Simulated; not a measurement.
# SrCuSn3, r2SCAN: a self-consistent calculation at fixed positions

Program: an electronic-structure code (development build), plane waves with its own PAW datasets. The cell is disordered. It was generated, and needn't be a real material.

## Input

Lengths are in Å, energies in eV and positions fractional. Keys for the starting density, mixing and convergence are left out.

```yaml
crystal:
  lattice:
    - [4.361819, -0.545865, -0.788856]
    - [2.754343, 5.207182, -0.844163]
    - [0.690837, -0.696651, 5.816187]
  atoms:
    - { symbol: Sr, position: [0.349034, 0.033425, 0.464558] }
    - { symbol: Cu, position: [0.016697, 0.664203, 0.18503] }
    - { symbol: Sn, position: [0.644482, 0.431022, 0.364357] }
    - { symbol: Sn, position: [0.460141, 0.743457, 0.899878] }
    - { symbol: Sn, position: [0.811114, 0.128847, 0.89778] }
kpoints:
  mp_grid: { grid: [4, 4, 3], shift: [0.5, 0.0, 0.0] }
magnetization:
  spin_polarized: false
scf:
  occupations: { method: gaussian, width: 0.0346 }
  lower_state_search: "off"
hamiltonian:
  pseudopotentials: { kind: paw }
  xc: r2scan
basis:
  ecutwfc: 500
```

## Result

- Free energy: -28302.3305 eV per cell, -5660.4661 eV per atom (its zero depends on the PAW datasets)
- Energy extrapolated to zero smearing: -28302.3292 eV per cell
- Valence electrons: 71
- k-points at the start of the run: 24
- Spin: not polarised

Electrons near each atom are the smooth valence density's integral over a sphere (radii in Å: Sr 1.40, Cu 1.40, Sn 1.40). The spheres may overlap, only waves up to 11 Å⁻¹ are summed, and the values aren't ionic charges.

| Atom | Electrons |
|---|---|
| Sr 1 | 8.08 |
| Cu 2 | 18.26 |
| Sn 3 | 12.23 |
| Sn 4 | 12.17 |
| Sn 5 | 12.19 |

Long-wave Fourier components of the smooth valence density, as its integral over the cell times exp(-iG·r), in electrons:

| h k l | d, Å | Re | Im |
|---|---|---|---|
| 0 0 1 | 5.790 | 10.7 | -12.7 |
| 0 1 0 | 5.432 | -4.63 | 11.7 |
| 0 1 -1 | 4.389 | -5.60 | -5.49 |
| 1 0 0 | 4.147 | 0.24 | 8.26 |
| 1 1 0 | 4.106 | 10.0 | 0.00 |
| 0 1 1 | 3.639 | 9.72 | 27.7 |
| 1 1 -1 | 3.545 | -7.21 | 0.11 |
| 1 0 1 | 3.416 | 7.55 | -8.59 |
| 1 0 -1 | 3.329 | 9.02 | 15.8 |
| 1 1 1 | 3.183 | 16.0 | 14.1 |
| 0 0 2 | 2.895 | -2.35 | 14.3 |
| 1 -1 0 | 2.831 | -13.3 | -8.18 |
| 1 2 0 | 2.792 | -5.00 | -14.2 |
| 0 1 -2 | 2.778 | 0.46 | -12.8 |

This state isn't known to be the ground state.
